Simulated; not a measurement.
# SbBa2O6Lu, a composed functional: a self-consistent calculation at fixed positions

Program: an electronic-structure code (development build), plane waves with its own PAW datasets. The cell is a known structure type with other elements put in, then strained and with its atoms displaced. It was generated, and needn't be a real material.

## Input

Lengths are in Å, energies in eV and positions fractional. Keys for the starting density, mixing and convergence are left out.

```yaml
crystal:
  lattice:
    - [0.048276, 4.237639, 4.289429]
    - [4.275515, 0.081913, 4.255792]
    - [4.241262, 4.16975, 0.116165]
  atoms:
    - { symbol: Sb, position: [0.036422, 0.986186, 0.979813] }
    - { symbol: Ba, position: [0.281605, 0.299878, 0.234313] }
    - { symbol: Ba, position: [0.78332, 0.774355, 0.698497] }
    - { symbol: O, position: [0.749534, 0.263434, 0.188417] }
    - { symbol: O, position: [0.266282, 0.760446, 0.236768] }
    - { symbol: O, position: [0.249078, 0.755672, 0.751887] }
    - { symbol: O, position: [0.759561, 0.224913, 0.787436] }
    - { symbol: O, position: [0.230154, 0.237574, 0.733576] }
    - { symbol: O, position: [0.760781, 0.789025, 0.232315] }
    - { symbol: Lu, position: [0.562127, 0.486114, 0.456566] }
kpoints:
  mp_grid: { grid: [4, 4, 4], shift: [0.5, 0.5, 0.0] }
magnetization:
  spin_polarized: false
scf:
  occupations: { method: fermi_dirac }
  lower_state_search: "off"
hamiltonian:
  pseudopotentials: { kind: paw }
  xc: { exchange: r2scan, correlation: pbe }
basis:
  ecutwfc: 500
```

## Result

- Free energy: -36592.7235 eV per cell, -3659.2724 eV per atom (its zero depends on the PAW datasets)
- Energy extrapolated to zero smearing: -36592.7235 eV per cell
- Valence electrons: 96
- k-points at the start of the run: 32
- Spin: not polarised

Electrons near each atom are the smooth valence density's integral over a sphere (radii in Å: Sb 1.40, Ba 1.40, O 0.95, Lu 1.40). The spheres may overlap, only waves up to 11 Å⁻¹ are summed, and the values aren't ionic charges.

| Atom | Electrons |
|---|---|
| Sb 1 | 14.00 |
| Ba 2 | 7.41 |
| Ba 3 | 7.36 |
| O 4 | 5.79 |
| O 5 | 5.77 |
| O 6 | 5.77 |
| O 7 | 5.79 |
| O 8 | 5.81 |
| O 9 | 5.79 |
| Lu 10 | 23.12 |

Long-wave Fourier components of the smooth valence density, as its integral over the cell times exp(-iG·r), in electrons:

| h k l | d, Å | Re | Im |
|---|---|---|---|
| 1 1 1 | 4.949 | -2.13 | 0.35 |
| 1 0 0 | 4.874 | -7.29 | 5.40 |
| 0 1 0 | 4.821 | -7.66 | -0.73 |
| 0 0 1 | 4.769 | -6.17 | -4.17 |
| 0 1 1 | 4.234 | 29.3 | 8.22 |
| 1 1 0 | 4.212 | 30.8 | -3.25 |
| 1 0 1 | 4.161 | 30.0 | 1.59 |
| 1 2 1 | 3.015 | 23.5 | -2.33 |
| 2 1 1 | 3.014 | 21.7 | -9.72 |
| 1 1 2 | 2.972 | 23.4 | 5.38 |
| 1 -1 0 | 2.963 | 20.9 | -8.80 |
| 1 0 -1 | 2.957 | 18.7 | -13.9 |
| 0 1 -1 | 2.909 | 22.1 | -7.76 |
| 2 2 1 | 2.578 | -11.9 | 4.89 |

This state isn't known to be the ground state.
